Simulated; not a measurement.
# Cl5Sc2, a composed functional: a self-consistent calculation at fixed positions

Program: an electronic-structure code (development build), plane waves with its own PAW datasets. The cell is a crystal's, with a point defect. It was generated, and needn't be a real material.

## Input

Lengths are in Å, energies in eV and positions fractional. Keys for the starting density, mixing and convergence are left out.

```yaml
crystal:
  lattice:
    - [3.231567, 5.869468, 0.136118]
    - [-3.251693, 5.881087, -0.062497]
    - [0.191096, -3.877392, 5.794928]
  atoms:
    - { symbol: Cl, position: [0.09082, 0.482739, 0.277052] }
    - { symbol: Cl, position: [0.764738, 0.083451, 0.264751] }
    - { symbol: Cl, position: [0.886124, 0.595865, 0.73981] }
    - { symbol: Cl, position: [0.209513, 0.91526, 0.756521] }
    - { symbol: Cl, position: [0.542893, 0.312394, 0.723907] }
    - { symbol: Sc, position: [0.352933, 0.32268, 0.970775] }
    - { symbol: Sc, position: [0.702365, 0.6881, 0.023365] }
kpoints:
  mp_grid: { grid: [4, 4, 3], shift: [0.5, 0.5, 0.0] }
magnetization:
  spin_polarized: false
scf:
  occupations: { method: fermi_dirac }
  lower_state_search: "off"
hamiltonian:
  pseudopotentials: { kind: paw }
  xc: { exchange: pbe, correlation: pbe }
total_charge: -2
basis:
  ecutwfc: 420
```

## Result

- Free energy: -9671.7888 eV per cell, -1381.6841 eV per atom (its zero depends on the PAW datasets)
- Energy extrapolated to zero smearing: -9671.6361 eV per cell
- Valence electrons: 59
- k-points at the start of the run: 24
- Spin: not polarised

Electrons near each atom are the smooth valence density's integral over a sphere (radii in Å: Cl 1.28, Sc 1.40). The spheres may overlap, only waves up to 11 Å⁻¹ are summed, and the values aren't ionic charges.

| Atom | Electrons |
|---|---|
| Cl 1 | 6.28 |
| Cl 2 | 6.28 |
| Cl 3 | 6.29 |
| Cl 4 | 6.23 |
| Cl 5 | 6.29 |
| Sc 6 | 9.48 |
| Sc 7 | 9.65 |

Long-wave Fourier components of the smooth valence density, as its integral over the cell times exp(-iG·r), in electrons:

| h k l | d, Å | Re | Im |
|---|---|---|---|
| 0 0 1 | 5.811 | 15.4 | 6.15 |
| 1 1 -1 | 5.545 | -15.4 | -3.41 |
| 1 0 0 | 5.482 | -2.43 | 3.72 |
| 0 1 0 | 5.325 | -9.96 | -2.21 |
| 1 1 0 | 4.902 | -10.2 | 8.80 |
| 0 1 -1 | 4.867 | -4.00 | 2.70 |
| 1 0 -1 | 4.620 | -12.6 | 5.73 |
| 1 0 1 | 3.559 | -2.22 | -3.55 |
| 1 1 -2 | 3.478 | -4.75 | -2.73 |
| 0 1 1 | 3.380 | -5.67 | 0.14 |
| 1 2 -1 | 3.357 | 4.98 | -4.90 |
| 2 1 -1 | 3.345 | -1.18 | -2.95 |
| 1 -1 0 | 3.237 | 7.14 | -7.29 |
| 0 1 -2 | 3.037 | -6.76 | 1.55 |

This state isn't known to be the ground state.
